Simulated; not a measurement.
# YNi5, r2SCAN: a self-consistent calculation at fixed positions

Program: an electronic-structure code (development build), plane waves with its own PAW datasets. The cell is a known structure type with other elements put in, at an estimated volume. It was generated, and needn't be a real material.

## Input

Lengths are in Å, energies in eV and positions fractional. Keys for the starting density, mixing and convergence are left out.

```yaml
crystal:
  lattice:
    - [0.0, 3.450718, 3.450718]
    - [3.450718, 0.0, 3.450718]
    - [3.450718, 3.450718, 0.0]
  atoms:
    - { symbol: "Y", position: [0.0, 0.0, 0.0] }
    - { symbol: Ni, position: [0.625, 0.625, 0.625] }
    - { symbol: Ni, position: [0.125, 0.625, 0.625] }
    - { symbol: Ni, position: [0.625, 0.625, 0.125] }
    - { symbol: Ni, position: [0.625, 0.125, 0.625] }
    - { symbol: Ni, position: [0.25, 0.25, 0.25] }
kpoints:
  mp_grid: { grid: [5, 5, 5], shift: [0.0, 0.0, 0.0] }
magnetization:
  spin_polarized: false
scf:
  occupations: { method: fermi_dirac }
  lower_state_search: "off"
hamiltonian:
  pseudopotentials: { kind: paw }
  xc: r2scan
basis:
  ecutwfc: 500
```

## Result

- Free energy: -33086.9917 eV per cell, -5514.4986 eV per atom (its zero depends on the PAW datasets)
- Energy extrapolated to zero smearing: -33086.8361 eV per cell
- Valence electrons: 101
- k-points at the start of the run: 10
- Spin: not polarised

Electrons near each atom are the smooth valence density's integral over a sphere (radii in Å: Y 1.40, Ni 1.38). The spheres may overlap, only waves up to 11 Å⁻¹ are summed, and the values aren't ionic charges.

| Atom | Electrons |
|---|---|
| Y 1 | 8.94 |
| Ni 2 | 17.88 |
| Ni 3 | 17.88 |
| Ni 4 | 17.88 |
| Ni 5 | 17.88 |
| Ni 6 | 17.29 |

Long-wave Fourier components of the smooth valence density, as the integral over the cell of the density times exp(-iG·r), in electrons:

| h k l | d, Å | Re | Im |
|---|---|---|---|
| 0 1 0 | 3.985 | -14.6 | 6.31 |
| 1 0 0 | 3.985 | -14.6 | 6.31 |
| 0 0 1 | 3.985 | -14.6 | 6.31 |
| 1 1 1 | 3.985 | -14.6 | -6.31 |
| 1 1 0 | 3.451 | -8.42 | 0.00 |
| 0 1 1 | 3.451 | -8.42 | 0.00 |
| 1 0 1 | 3.451 | -8.42 | 0.00 |
| 1 -1 0 | 2.440 | 16.1 | 0.00 |
| 0 1 -1 | 2.440 | 16.1 | 0.00 |
| 1 0 -1 | 2.440 | 16.1 | 0.00 |
| 1 2 1 | 2.440 | 16.1 | 0.00 |
| 2 1 1 | 2.440 | 16.1 | 0.00 |
| 1 1 2 | 2.440 | 16.1 | 0.00 |
| 0 2 1 | 2.081 | 18.4 | 26.1 |

This state isn't known to be the ground state. Spin polarisation was switched off, and a magnetic state may lie much lower.
